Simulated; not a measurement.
# O2, a composed functional: a self-consistent calculation at fixed positions

Program: an electronic-structure code (development build), plane waves with its own PAW datasets. The system is an isolated atom, molecule or cluster in a periodic box.

## Input

Lengths are in Å, energies in eV and positions fractional. Keys for the starting density, mixing and convergence are left out.

```yaml
crystal:
  lattice:
    - [12.560953, 0.0, 0.0]
    - [0.0, 11.203643, 0.0]
    - [0.0, 0.0, 9.5616]
  atoms:
    - { symbol: O, position: [0.096436, 0.767992, 0.641859] }
    - { symbol: O, position: [0.176509, 0.860524, 0.703] }
kpoints:
  mp_grid: { grid: [1, 1, 1], shift: [0.0, 0.0, 0.0] }
magnetization:
  spin_polarized: false
scf:
  occupations: { method: cold, width: 0.0313 }
  lower_state_search: "off"
hamiltonian:
  pseudopotentials: { kind: paw }
  xc: { exchange: { pbe: 0.81, rpbe: 0.19 }, correlation: pbesol }
basis:
  ecutwfc: 420
```

## Result

- Free energy: -1130.0717 eV per cell, -565.0359 eV per atom (its zero depends on the PAW datasets)
- Energy extrapolated to zero smearing: -1130.0649 eV per cell
- Valence electrons: 12
- k-points at the start of the run: 1
- Spin: not polarised

Electrons near each atom are the smooth valence density's integral over a sphere (radii in Å: O 0.95). The spheres may overlap, only waves up to 11 Å⁻¹ are summed, and the values aren't ionic charges.

| Atom | Electrons |
|---|---|
| O 1 | 5.20 |
| O 2 | 5.20 |

Long-wave Fourier components of the smooth valence density, as its integral over the cell times exp(-iG·r), in electrons:

| h k l | d, Å | Re | Im |
|---|---|---|---|
| 1 0 0 | 12.561 | 7.44 | -8.59 |
| 0 1 0 | 11.204 | 4.39 | 10.3 |
| 0 0 1 | 9.562 | -5.31 | 10.0 |
| 1 1 0 | 8.361 | 9.33 | 2.98 |
| 1 -1 0 | 8.361 | -4.99 | -10.2 |
| 1 0 1 | 7.608 | 3.69 | 9.52 |
| 1 0 -1 | 7.608 | -11.0 | -2.52 |
| 0 1 1 | 7.273 | -9.93 | -0.83 |
| 0 1 -1 | 7.273 | 7.02 | -8.69 |
| 1 1 1 | 6.294 | -5.85 | 5.72 |
| 1 1 -1 | 6.294 | -1.82 | -10.2 |
| 1 -1 1 | 6.294 | 10.8 | 0.36 |
| 1 -1 -1 | 6.294 | -6.29 | 8.64 |
| 2 0 0 | 6.280 | -1.38 | -9.53 |

This state isn't known to be the ground state.
